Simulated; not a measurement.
# F6MnRb2Na, a composed functional: a self-consistent calculation at fixed positions

Program: an electronic-structure code (development build), plane waves with its own PAW datasets. The cell is strained, with displaced atoms. It was generated, and needn't be a real material. It carries a charge of -2 e.

## Input

Lengths are in Å, energies in eV and positions fractional. Keys for the starting density, mixing and convergence are left out.

```yaml
crystal:
  lattice:
    - [0.141994, 5.803256, 0.025014]
    - [6.06368, 0.141994, -0.177052]
    - [3.232446, 2.954314, -4.395871]
  atoms:
    - { symbol: F, position: [0.230921, 0.247284, 0.511552] }
    - { symbol: F, position: [0.753463, 0.754291, 0.486205] }
    - { symbol: Mn, position: [0.029759, 0.015857, 0.955267] }
    - { symbol: Rb, position: [0.719801, 0.236918, 0.546247] }
    - { symbol: Rb, position: [0.228306, 0.76002, 0.519118] }
    - { symbol: F, position: [0.241639, 0.230435, 0.968157] }
    - { symbol: F, position: [0.221364, 0.805139, 0.000653] }
    - { symbol: F, position: [0.762564, 0.772391, 0.99786] }
    - { symbol: F, position: [0.805151, 0.185398, 0.03272] }
    - { symbol: Na, position: [0.507949, 0.500699, 0.020002] }
kpoints:
  mp_grid: { grid: [2, 2, 3], shift: [0, 0, 0] }
magnetization:
  spin_polarized: false
scf:
  occupations: { method: fermi_dirac }
hamiltonian:
  pseudopotentials: { kind: paw }
  xc: { preset: r2scan0, exx: 0.392 }
total_charge: -2
basis:
  ecutwfc: 500
```

## Result

The hybrid ran on the mesh above. Its free energy and density were then corrected to a 4×4×4 mesh, by adding the change that an r2SCAN run showed between the two meshes.

- Free energy: -16790.5580 eV per cell, -1679.0558 eV per atom (its zero depends on the PAW datasets)
- Valence electrons: 86
- k-points at the start of the run: 8
- Spin: not polarised

Electrons near each atom are the smooth valence density's integral over a sphere (radii in Å: F 0.96, Mn 1.40, Rb 1.40, Na 1.40). The spheres may overlap, only waves up to 11 Å⁻¹ are summed, and the values aren't ionic charges.

| Atom | Electrons |
|---|---|
| F 1 | 6.84 |
| F 2 | 6.78 |
| Mn 3 | 17.23 |
| Rb 4 | 7.53 |
| Rb 5 | 7.51 |
| F 6 | 6.84 |
| F 7 | 6.97 |
| F 8 | 6.82 |
| F 9 | 6.94 |
| Na 10 | 8.50 |

Long-wave Fourier components of the smooth valence density, as the integral over the cell of the density times exp(-iG·r), in electrons:

| h k l | d, Å | Re | Im |
|---|---|---|---|
| 0 1 1 | 5.098 | 12.6 | 3.37 |
| 1 0 0 | 4.836 | 9.81 | -2.27 |
| 0 1 0 | 4.821 | 12.8 | -1.13 |
| 1 0 1 | 4.789 | 11.2 | 1.91 |
| 0 0 1 | 4.314 | 20.5 | 4.93 |
| 1 1 1 | 4.291 | 21.3 | -3.41 |
| 1 -1 0 | 4.089 | 23.5 | -1.34 |
| 1 1 2 | 3.096 | 14.5 | -6.70 |
| 1 -1 -1 | 3.041 | 14.8 | -2.08 |
| 0 2 1 | 3.025 | 17.3 | -2.14 |
| 1 1 0 | 2.991 | 14.0 | -2.83 |
| 1 -1 1 | 2.899 | 16.5 | 2.76 |
| 2 0 1 | 2.899 | 16.3 | 1.25 |
| 0 1 2 | 2.660 | 5.66 | 6.70 |

This state isn't known to be the ground state. Spin polarisation was switched off, and a magnetic state may lie much lower.
